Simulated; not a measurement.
# K2Sb2Sn2, PBE0: a self-consistent calculation at fixed positions

Program: an electronic-structure code (development build), plane waves with its own PAW datasets. The cell is a known structure type with other elements put in, at an estimated volume. It was generated, and needn't be a real material.

## Input

Lengths are in Å, energies in eV and positions fractional. Keys for the starting density, mixing and convergence are left out.

```yaml
crystal:
  lattice:
    - [4.286509, 0.0, 0.0]
    - [-2.143254, 3.71223, 0.0]
    - [0.0, 0.0, 13.418846]
  atoms:
    - { symbol: K, position: [0.3333, 0.6667, 0.0] }
    - { symbol: K, position: [0.6666, 0.3333, 0.5] }
    - { symbol: Sb, position: [0.3333, 0.6667, 0.6709] }
    - { symbol: Sb, position: [0.6666, 0.3333, 0.1709] }
    - { symbol: Sn, position: [0.0, 0.0, 0.2742] }
    - { symbol: Sn, position: [0.0, 0.0, 0.7742] }
kpoints:
  mp_grid: { grid: [3, 3, 1], shift: [0, 0, 0] }
magnetization:
  spin_polarized: false
scf:
  occupations: { method: fermi_dirac }
hamiltonian:
  pseudopotentials: { kind: paw }
  xc: pbe0
basis:
  ecutwfc: 420
```

## Result

The hybrid ran on the mesh above. Its free energy and density were then corrected to a 5×5×2 mesh, by adding the change that a PBE run showed between the two meshes.

- Free energy: -28110.8927 eV per cell, -4685.1488 eV per atom (its zero depends on the PAW datasets)
- Valence electrons: 76
- k-points at the start of the run: 4
- Spin: not polarised

Electrons near each atom are the smooth valence density's integral over a sphere (radii in Å: K 1.40, Sb 1.40, Sn 1.40). The spheres may overlap, only waves up to 11 Å⁻¹ are summed, and the values aren't ionic charges.

| Atom | Electrons |
|---|---|
| K 1 | 7.84 |
| K 2 | 7.84 |
| Sb 3 | 13.22 |
| Sb 4 | 13.22 |
| Sn 5 | 12.23 |
| Sn 6 | 12.23 |

Long-wave Fourier components of the smooth valence density, as its integral over the cell times exp(-iG·r), in electrons:

| h k l | d, Å | Re | Im |
|---|---|---|---|
| 0 0 2 | 6.709 | -22.6 | -14.9 |
| 0 1 0 | 3.712 | 2.87 | 0.00 |
| 1 0 0 | 3.712 | 2.86 | -0.01 |
| 1 -1 0 | 3.712 | 2.86 | -0.01 |
| 0 1 1 | 3.578 | -15.6 | 1.55 |
| 0 1 -1 | 3.578 | 15.6 | 1.55 |
| 1 0 1 | 3.578 | 15.6 | -1.55 |
| 1 0 -1 | 3.578 | -15.6 | -1.56 |
| 1 -1 1 | 3.578 | -15.6 | 1.55 |
| 1 -1 -1 | 3.578 | 15.6 | 1.56 |
| 0 0 4 | 3.355 | 17.4 | 7.36 |
| 0 1 2 | 3.248 | -16.8 | 13.3 |
| 0 1 -2 | 3.248 | -16.8 | -13.3 |
| 1 0 2 | 3.248 | -16.8 | 13.3 |

This state isn't known to be the ground state.
